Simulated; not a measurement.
# Cu2S2Fe2O2, a composed functional: a self-consistent calculation at fixed positions

Program: an electronic-structure code (development build), plane waves with its own PAW datasets. The cell is strained, with displaced atoms. It was generated, and needn't be a real material.

## Input

Lengths are in Å, energies in eV and positions fractional. Keys for the starting density, mixing and convergence are left out.

```yaml
crystal:
  lattice:
    - [3.683128, -0.068646, -0.001304]
    - [-0.068646, 3.879702, 0.021927]
    - [-0.00295, 0.049599, 8.49531]
  atoms:
    - { symbol: Cu, position: [0.750401, 0.260119, 0.500265] }
    - { symbol: Cu, position: [0.253145, 0.735012, 0.501411] }
    - { symbol: S, position: [0.235226, 0.256638, 0.349794] }
    - { symbol: S, position: [0.749448, 0.757209, 0.655551] }
    - { symbol: Fe, position: [0.252687, 0.743037, 0.996408] }
    - { symbol: Fe, position: [0.764333, 0.253562, 0.994023] }
    - { symbol: O, position: [0.2514, 0.257595, 0.931922] }
    - { symbol: O, position: [0.759716, 0.756162, 0.072973] }
kpoints:
  mp_grid: { grid: [5, 5, 2], shift: [0.5, 0.5, 0.5] }
magnetization:
  spin_polarized: false
scf:
  occupations: { method: fermi_dirac }
  lower_state_search: "off"
hamiltonian:
  pseudopotentials: { kind: paw }
  xc:
    exchange: { pbe: { weight: 1.0, kappa: 0.921, mu: 0.1218 } }
    correlation: lda
basis:
  ecutwfc: 420
```

## Result

- Free energy: -25102.8665 eV per cell, -3137.8583 eV per atom (its zero depends on the PAW datasets)
- Energy extrapolated to zero smearing: -25102.6587 eV per cell
- Valence electrons: 94
- k-points at the start of the run: 25
- Spin: not polarised

Electrons near each atom are the smooth valence density's integral over a sphere (radii in Å: Cu 1.40, S 1.32, Fe 1.40, O 0.95). The spheres may overlap, only waves up to 11 Å⁻¹ are summed, and the values aren't ionic charges.

| Atom | Electrons |
|---|---|
| Cu 1 | 18.94 |
| Cu 2 | 18.93 |
| S 3 | 5.43 |
| S 4 | 5.39 |
| Fe 5 | 15.97 |
| Fe 6 | 16.01 |
| O 7 | 5.68 |
| O 8 | 5.62 |

Long-wave Fourier components of the smooth valence density, as its integral over the cell times exp(-iG·r), in electrons:

| h k l | d, Å | Re | Im |
|---|---|---|---|
| 0 0 1 | 8.495 | -1.96 | 1.04 |
| 0 0 2 | 4.247 | 62.8 | 1.13 |
| 0 1 0 | 3.878 | -3.42 | -0.05 |
| 1 0 0 | 3.681 | 1.23 | -0.04 |
| 0 1 1 | 3.543 | 0.40 | 0.09 |
| 0 1 -1 | 3.512 | 2.72 | 0.04 |
| 1 0 -1 | 3.378 | 2.30 | 0.31 |
| 1 0 1 | 3.377 | 0.13 | -0.41 |
| 0 1 2 | 2.880 | 8.76 | -0.88 |
| 0 1 -2 | 2.848 | -14.7 | 0.10 |
| 0 0 3 | 2.832 | 0.03 | 2.10 |
| 1 0 -2 | 2.782 | -9.59 | -0.46 |
| 1 0 2 | 2.781 | 10.9 | -0.37 |
| 1 -1 0 | 2.720 | -36.5 | 2.61 |

This state isn't known to be the ground state.
